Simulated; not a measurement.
# Bi2CaC2O8, PBE: a self-consistent calculation at fixed positions

Program: an electronic-structure code (development build), plane waves with its own PAW datasets. The cell is a slab in vacuum. It was generated, and needn't be a real material.

## Input

Lengths are in Å, energies in eV and positions fractional. Keys for the starting density, mixing and convergence are left out.

```yaml
crystal:
  lattice:
    - [3.695185, 0.0, 0.0]
    - [1.764136, -12.06758, 0.0]
    - [0.0, 0.0, 12.477491]
  atoms:
    - { symbol: Bi, position: [0.714905, 0.600132, 0.025251] }
    - { symbol: Bi, position: [0.32651, 0.344834, 0.063642] }
    - { symbol: Ca, position: [0.544222, 0.906732, 0.169803] }
    - { symbol: C, position: [0.963018, 0.113643, 0.112992] }
    - { symbol: C, position: [0.160777, 0.692414, 0.243563] }
    - { symbol: O, position: [0.787382, 0.433563, 0.102966] }
    - { symbol: O, position: [0.320916, 0.382196, 0.249553] }
    - { symbol: O, position: [0.996257, 0.033604, 0.173084] }
    - { symbol: O, position: [0.936306, 0.115212, 0.013211] }
    - { symbol: O, position: [0.107131, 0.778063, 0.178749] }
    - { symbol: O, position: [0.074055, 0.837065, 0.071112] }
    - { symbol: O, position: [0.885481, 0.214733, 0.164383] }
    - { symbol: O, position: [0.213893, 0.59412, 0.188373] }
kpoints:
  mp_grid: { grid: [5, 2, 1], shift: [0.0, 0.5, 0.0] }
magnetization:
  spin_polarized: false
scf:
  occupations: { method: fermi_dirac }
  lower_state_search: "off"
hamiltonian:
  pseudopotentials: { kind: paw }
  xc: pbe
basis:
  ecutwfc: 420
```

## Result

- Free energy: -31638.2264 eV per cell, -2433.7097 eV per atom (its zero depends on the PAW datasets)
- Energy extrapolated to zero smearing: -31638.0676 eV per cell
- Valence electrons: 96
- k-points at the start of the run: 5
- Spin: not polarised

Electrons near each atom are the smooth valence density's integral over a sphere (radii in Å: Bi 1.40, Ca 1.40, C 1.06, O 0.95). The spheres may overlap, only waves up to 11 Å⁻¹ are summed, and the values aren't ionic charges.

| Atom | Electrons |
|---|---|
| Bi 1 | 12.60 |
| Bi 2 | 12.65 |
| Ca 3 | 8.47 |
| C 4 | 6.09 |
| C 5 | 4.62 |
| O 6 | 5.60 |
| O 7 | 5.22 |
| O 8 | 6.07 |
| O 9 | 5.91 |
| O 10 | 5.96 |
| O 11 | 5.55 |
| O 12 | 5.72 |
| O 13 | 5.70 |

Long-wave Fourier components of the smooth valence density, as its integral over the cell times exp(-iG·r), in electrons:

| h k l | d, Å | Re | Im |
|---|---|---|---|
| 0 0 1 | 12.477 | 61.2 | -56.2 |
| 0 1 0 | 12.068 | -9.17 | -0.48 |
| 0 1 1 | 8.674 | -5.55 | -1.55 |
| 0 1 -1 | 8.674 | -8.80 | -3.88 |
| 0 0 2 | 6.239 | 4.83 | -51.8 |
| 0 2 0 | 6.034 | -0.26 | 2.80 |
| 0 1 2 | 5.542 | -9.45 | -6.87 |
| 0 1 -2 | 5.542 | -6.73 | -4.33 |
| 0 2 1 | 5.432 | 8.37 | 0.34 |
| 0 2 -1 | 5.432 | -6.08 | -2.55 |
| 0 2 2 | 4.337 | 9.46 | -6.43 |
| 0 2 -2 | 4.337 | -5.70 | -6.56 |
| 0 0 3 | 4.159 | -11.2 | -15.5 |
| 0 3 0 | 4.022 | 5.45 | -0.56 |

This state isn't known to be the ground state.
